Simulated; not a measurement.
# YbGe2Al2, PBE: a self-consistent calculation at fixed positions

Program: an electronic-structure code (development build), plane waves with its own PAW datasets. The cell is a known structure type with other elements put in, then strained and with its atoms displaced. It was generated, and needn't be a real material.

## Input

Lengths are in Å, energies in eV and positions fractional. Keys for the starting density, mixing and convergence are left out.

```yaml
crystal:
  lattice:
    - [2.013478, 3.410924, 0.056412]
    - [-2.101275, 3.461614, 0.038201]
    - [0.031633, 0.094888, 7.246183]
  atoms:
    - { symbol: Yb, position: [0.011916, 0.006307, 0.013416] }
    - { symbol: Ge, position: [0.326421, 0.34573, 0.246396] }
    - { symbol: Ge, position: [0.652065, 0.734129, 0.751941] }
    - { symbol: Al, position: [0.318035, 0.356787, 0.658408] }
    - { symbol: Al, position: [0.66775, 0.642835, 0.351042] }
kpoints:
  mp_grid: { grid: [5, 5, 3], shift: [0.5, 0.5, 0.5] }
magnetization:
  spin_polarized: false
scf:
  occupations: { method: fermi_dirac }
  lower_state_search: "off"
hamiltonian:
  pseudopotentials: { kind: paw }
  xc: pbe
basis:
  ecutwfc: 420
```

## Result

- Free energy: -23461.3279 eV per cell, -4692.2656 eV per atom (its zero depends on the PAW datasets)
- Energy extrapolated to zero smearing: -23461.2824 eV per cell
- Valence electrons: 58
- k-points at the start of the run: 38
- Spin: not polarised

Electrons near each atom are the smooth valence density's integral over a sphere (radii in Å: Yb 1.40, Ge 1.40, Al 1.40). The spheres may overlap, only waves up to 11 Å⁻¹ are summed, and the values aren't ionic charges.

| Atom | Electrons |
|---|---|
| Yb 1 | 22.09 |
| Ge 2 | 13.32 |
| Ge 3 | 13.29 |
| Al 4 | 2.18 |
| Al 5 | 2.17 |

Long-wave Fourier components of the smooth valence density, as its integral over the cell times exp(-iG·r), in electrons:

| h k l | d, Å | Re | Im |
|---|---|---|---|
| 0 0 1 | 7.244 | 19.9 | -1.78 |
| 0 0 2 | 3.622 | -4.32 | -3.25 |
| 0 1 0 | 3.569 | 9.79 | 1.13 |
| 1 0 0 | 3.490 | 6.05 | -2.12 |
| 1 1 0 | 3.434 | 4.10 | 0.34 |
| 0 1 1 | 3.209 | -0.37 | 2.51 |
| 0 1 -1 | 3.194 | 34.9 | -4.03 |
| 1 0 1 | 3.171 | 0.65 | -3.95 |
| 1 1 1 | 3.136 | 31.0 | -6.09 |
| 1 0 -1 | 3.118 | 33.0 | 1.16 |
| 1 1 -1 | 3.071 | 2.33 | 2.51 |
| 0 1 2 | 2.550 | 19.6 | -4.37 |
| 1 0 2 | 2.541 | 22.7 | -2.87 |
| 0 1 -2 | 2.535 | 21.3 | 0.24 |

This state isn't known to be the ground state.
